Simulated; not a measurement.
# BaO2, r2SCAN: a self-consistent calculation at fixed positions

Program: an electronic-structure code (development build), plane waves with its own PAW datasets. The cell matches entry 1010113 of the Crystallography Open Database, at 1.027 times its volume per atom.

## Input

Lengths are in Å, energies in eV and positions fractional. Keys for the starting density, mixing and convergence are left out.

```yaml
crystal:
  lattice:
    - [0.0, 3.813469, 0.0]
    - [3.813469, 0.0, 0.0]
    - [1.906734, 1.906734, -3.414971]
  atoms:
    - { symbol: Ba, position: [0.0, 0.0, 0.0] }
    - { symbol: O, position: [0.404, 0.404, 0.192] }
    - { symbol: O, position: [0.596, 0.596, 0.808] }
kpoints:
  mp_grid: { grid: [5, 5, 5], shift: [0.0, 0.0, 0.0] }
magnetization:
  spin_polarized: false
scf:
  occupations: { method: methfessel_paxton, width: 0.114 }
  lower_state_search: "off"
hamiltonian:
  pseudopotentials: { kind: paw }
  xc: r2scan
basis:
  ecutwfc: 500
```

## Result

- Free energy: -7102.2200 eV per cell, -2367.4067 eV per atom (its zero depends on the PAW datasets)
- Energy extrapolated to zero smearing: -7102.2200 eV per cell
- Valence electrons: 22
- k-points at the start of the run: 18
- Spin: not polarised

Electrons near each atom are the smooth valence density's integral over a sphere (radii in Å: Ba 1.40, O 0.95). The spheres may overlap, only waves up to 11 Å⁻¹ are summed, and the values aren't ionic charges.

| Atom | Electrons |
|---|---|
| Ba 1 | 7.39 |
| O 2 | 5.98 |
| O 3 | 5.98 |

Long-wave Fourier components of the smooth valence density, as its integral over the cell times exp(-iG·r), in electrons:

| h k l | d, Å | Re | Im |
|---|---|---|---|
| 0 0 1 | 3.415 | 7.39 | 0.00 |
| 0 1 0 | 3.330 | -3.62 | 0.00 |
| 0 1 1 | 3.330 | -3.62 | 0.00 |
| 1 0 0 | 3.330 | -3.62 | 0.00 |
| 1 0 1 | 3.330 | -3.62 | 0.00 |
| 1 -1 0 | 2.696 | 10.9 | 0.00 |
| 1 1 1 | 2.696 | 10.9 | 0.00 |
| 1 1 2 | 2.116 | 3.45 | 0.00 |
| 1 -1 1 | 2.116 | 3.45 | 0.00 |
| 1 -1 -1 | 2.116 | 3.45 | 0.00 |
| 1 1 0 | 2.116 | 3.45 | 0.00 |
| 0 1 2 | 1.955 | 2.59 | 0.00 |
| 0 1 -1 | 1.955 | 2.59 | 0.00 |
| 1 0 2 | 1.955 | 2.59 | 0.00 |

This state isn't known to be the ground state.
